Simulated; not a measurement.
# Rh6H4Os, PBE: a self-consistent calculation at fixed positions

Program: an electronic-structure code (development build), plane waves with its own PAW datasets. The cell is a slab in vacuum. It was generated, and needn't be a real material.

## Input

Lengths are in Å, energies in eV and positions fractional. Keys for the starting density, mixing and convergence are left out.

```yaml
crystal:
  lattice:
    - [6.316472, 0.0, 0.0]
    - [3.177793, -5.466588, 0.0]
    - [0.0, 0.0, 11.834605]
  atoms:
    - { symbol: Rh, position: [0.219202, 0.175995, 0.209827] }
    - { symbol: Rh, position: [0.632967, 0.207221, 0.215977] }
    - { symbol: Rh, position: [0.195508, 0.562333, 0.208521] }
    - { symbol: H, position: [0.75861, 0.845003, 0.2093] }
    - { symbol: H, position: [0.349355, 0.824826, 0.231339] }
    - { symbol: H, position: [0.889251, 0.325678, 0.217309] }
    - { symbol: H, position: [0.304234, 0.341431, 0.07284] }
    - { symbol: Os, position: [0.960732, 0.023559, 0.080367] }
    - { symbol: Rh, position: [0.527014, 0.552019, 0.066151] }
    - { symbol: Rh, position: [0.939489, 0.532859, 0.064655] }
    - { symbol: Rh, position: [0.584252, 0.894187, 0.062136] }
kpoints:
  mp_grid: { grid: [4, 4, 1], shift: [0.0, 0.5, 0.0] }
magnetization:
  spin_polarized: false
scf:
  occupations: { method: fermi_dirac }
  lower_state_search: "off"
hamiltonian:
  pseudopotentials: { kind: paw }
  xc: pbe
basis:
  ecutwfc: 420
```

## Result

- Free energy: -49851.3218 eV per cell, -4531.9383 eV per atom (its zero depends on the PAW datasets)
- Energy extrapolated to zero smearing: -49851.0293 eV per cell
- Valence electrons: 122
- k-points at the start of the run: 8
- Spin: not polarised

Electrons near each atom are the smooth valence density's integral over a sphere (radii in Å: Rh 1.40, H 0.66, Os 1.40). The spheres may overlap, only waves up to 11 Å⁻¹ are summed, and the values aren't ionic charges.

| Atom | Electrons |
|---|---|
| Rh 1 | 16.29 |
| Rh 2 | 16.25 |
| Rh 3 | 16.30 |
| H 4 | 0.54 |
| H 5 | 0.53 |
| H 6 | 0.58 |
| H 7 | 0.56 |
| Os 8 | 14.42 |
| Rh 9 | 16.13 |
| Rh 10 | 16.36 |
| Rh 11 | 16.32 |

Long-wave Fourier components of the smooth valence density, as its integral over the cell times exp(-iG·r), in electrons:

| h k l | d, Å | Re | Im |
|---|---|---|---|
| 0 0 1 | 11.835 | 72.0 | -77.9 |
| 0 0 2 | 5.917 | -3.38 | -66.4 |
| 1 1 0 | 5.478 | -6.42 | 7.32 |
| 0 1 0 | 5.467 | -6.58 | -6.79 |
| 1 0 0 | 5.461 | -2.72 | 1.19 |
| 1 1 1 | 4.971 | 7.43 | -1.80 |
| 1 1 -1 | 4.971 | -17.0 | -7.26 |
| 0 1 1 | 4.963 | -19.5 | 11.1 |
| 0 1 -1 | 4.963 | 9.51 | 4.92 |
| 1 0 1 | 4.958 | -9.90 | 12.3 |
| 1 0 -1 | 4.958 | 7.00 | 10.1 |
| 1 1 2 | 4.020 | -1.34 | -16.6 |
| 1 1 -2 | 4.020 | -3.28 | -21.6 |
| 0 1 2 | 4.015 | -1.73 | 29.0 |

This state isn't known to be the ground state.
